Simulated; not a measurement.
# BO2F2, a composed functional: a self-consistent calculation at fixed positions

Program: an electronic-structure code (development build), plane waves with its own PAW datasets. The system is an isolated atom, molecule or cluster in a periodic box.

## Input

Lengths are in Å, energies in eV and positions fractional. Keys for the starting density, mixing and convergence are left out.

```yaml
crystal:
  lattice:
    - [13.110903, 0.0, 0.0]
    - [0.0, 13.110903, 0.0]
    - [0.0, 0.0, 13.110903]
  atoms:
    - { symbol: B, position: [0.5, 0.5, 0.5] }
    - { symbol: O, position: [0.559585593, 0.559585593, 0.559585593] }
    - { symbol: O, position: [0.559585593, 0.440414407, 0.440414407] }
    - { symbol: F, position: [0.438348553, 0.561651447, 0.438348553] }
    - { symbol: F, position: [0.438348553, 0.438348553, 0.561651447] }
kpoints:
  mp_grid: { grid: [1, 1, 1], shift: [0.0, 0.0, 0.0] }
magnetization:
  spin_polarized: false
scf:
  occupations: { method: fermi_dirac }
  lower_state_search: "off"
hamiltonian:
  pseudopotentials: { kind: paw }
  xc: { exchange: rpbe, correlation: lda }
basis:
  ecutwfc: 420
```

## Result

- Free energy: -2949.1453 eV per cell, -589.8291 eV per atom (its zero depends on the PAW datasets)
- Energy extrapolated to zero smearing: -2949.0046 eV per cell
- Valence electrons: 29
- k-points at the start of the run: 1
- Spin: not polarised

Electrons near each atom are the smooth valence density's integral over a sphere (radii in Å: B 1.15, O 0.95, F 0.96). The spheres may overlap, only waves up to 11 Å⁻¹ are summed, and the values aren't ionic charges.

| Atom | Electrons |
|---|---|
| B 1 | 6.49 |
| O 2 | 5.48 |
| O 3 | 5.48 |
| F 4 | 6.73 |
| F 5 | 6.73 |

Long-wave Fourier components of the smooth valence density, as its integral over the cell times exp(-iG·r), in electrons:

| h k l | d, Å | Re | Im |
|---|---|---|---|
| 0 0 1 | 13.111 | -26.5 | 0.00 |
| 0 1 0 | 13.111 | -26.5 | 0.00 |
| 1 0 0 | 13.111 | -26.5 | -0.95 |
| 0 1 1 | 9.271 | 24.8 | 0.00 |
| 0 1 -1 | 9.271 | 23.9 | 0.00 |
| 1 0 1 | 9.271 | 24.3 | 0.86 |
| 1 0 -1 | 9.271 | 24.3 | 0.86 |
| 1 1 0 | 9.271 | 24.3 | 0.86 |
| 1 -1 0 | 9.271 | 24.3 | 0.86 |
| 1 1 1 | 7.570 | -22.7 | -2.10 |
| 1 1 -1 | 7.570 | -21.9 | 0.53 |
| 1 -1 1 | 7.570 | -21.9 | 0.53 |
| 1 -1 -1 | 7.570 | -22.7 | -2.10 |
| 0 0 2 | 6.556 | 20.0 | 0.00 |

This state isn't known to be the ground state.
